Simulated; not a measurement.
# Ba3In2O6, a composed functional: a self-consistent calculation at fixed positions

Program: an electronic-structure code (development build), plane waves with its own PAW datasets. The cell is strained, with displaced atoms. It was generated, and needn't be a real material.

## Input

Lengths are in Å, energies in eV and positions fractional. Keys for the starting density, mixing and convergence are left out.

```yaml
crystal:
  lattice:
    - [0.001388, 4.207694, -0.013752]
    - [4.196549, 0.001388, -0.006925]
    - [2.116918, 2.140187, -10.8962]
  atoms:
    - { symbol: Ba, position: [0.488522, 0.494541, 0.004751] }
    - { symbol: Ba, position: [0.262032, 0.28534, 0.356409] }
    - { symbol: Ba, position: [0.636905, 0.690244, 0.636642] }
    - { symbol: In, position: [0.08056, 0.121049, 0.80854] }
    - { symbol: In, position: [0.922645, 0.893274, 0.197361] }
    - { symbol: O, position: [0.624758, 0.027353, 0.810571] }
    - { symbol: O, position: [0.039101, 0.543047, 0.836269] }
    - { symbol: O, position: [0.488425, 0.855839, 0.173364] }
    - { symbol: O, position: [0.929934, 0.389275, 0.17061] }
    - { symbol: O, position: [0.226857, 0.21204, 0.599788] }
    - { symbol: O, position: [0.857774, 0.822159, 0.4033] }
kpoints:
  mp_grid: { grid: [4, 5, 2], shift: [0.5, 0.0, 0.5] }
magnetization:
  spin_polarized: false
scf:
  occupations: { method: cold, width: 0.0343 }
  lower_state_search: "off"
hamiltonian:
  pseudopotentials: { kind: paw }
  xc: { exchange: { rpbe: 0.74, slater: 0.26 }, correlation: pbesol }
basis:
  ecutwfc: 420
```

## Result

- Free energy: -32239.4363 eV per cell, -2930.8578 eV per atom (its zero depends on the PAW datasets)
- Energy extrapolated to zero smearing: -32239.4363 eV per cell
- Valence electrons: 92
- k-points at the start of the run: 20
- Spin: not polarised

Electrons near each atom are the smooth valence density's integral over a sphere (radii in Å: Ba 1.40, In 1.40, O 0.95). The spheres may overlap, only waves up to 11 Å⁻¹ are summed, and the values aren't ionic charges.

| Atom | Electrons |
|---|---|
| Ba 1 | 7.43 |
| Ba 2 | 7.43 |
| Ba 3 | 7.40 |
| In 4 | 12.02 |
| In 5 | 11.89 |
| O 6 | 5.67 |
| O 7 | 5.71 |
| O 8 | 5.69 |
| O 9 | 5.67 |
| O 10 | 5.54 |
| O 11 | 5.57 |

Long-wave Fourier components of the smooth valence density, as its integral over the cell times exp(-iG·r), in electrons:

| h k l | d, Å | Re | Im |
|---|---|---|---|
| 0 0 1 | 10.886 | 6.97 | -0.42 |
| 0 0 2 | 5.443 | -21.2 | -0.50 |
| 1 0 1 | 4.136 | 6.07 | 0.11 |
| 1 0 0 | 4.126 | 11.9 | 1.31 |
| 0 1 1 | 4.123 | 6.84 | -0.12 |
| 0 1 0 | 4.118 | 8.22 | -0.22 |
| 1 0 2 | 3.650 | -8.82 | 4.85 |
| 0 1 2 | 3.638 | -7.16 | 1.77 |
| 1 0 -1 | 3.630 | -5.35 | 4.58 |
| 0 0 3 | 3.628 | -19.1 | 0.13 |
| 0 1 -1 | 3.628 | -12.0 | 0.71 |
| 1 0 3 | 3.036 | -14.8 | -5.69 |
| 0 1 3 | 3.027 | -13.8 | -3.45 |
| 0 1 -2 | 3.017 | -16.5 | -1.56 |

This state isn't known to be the ground state.
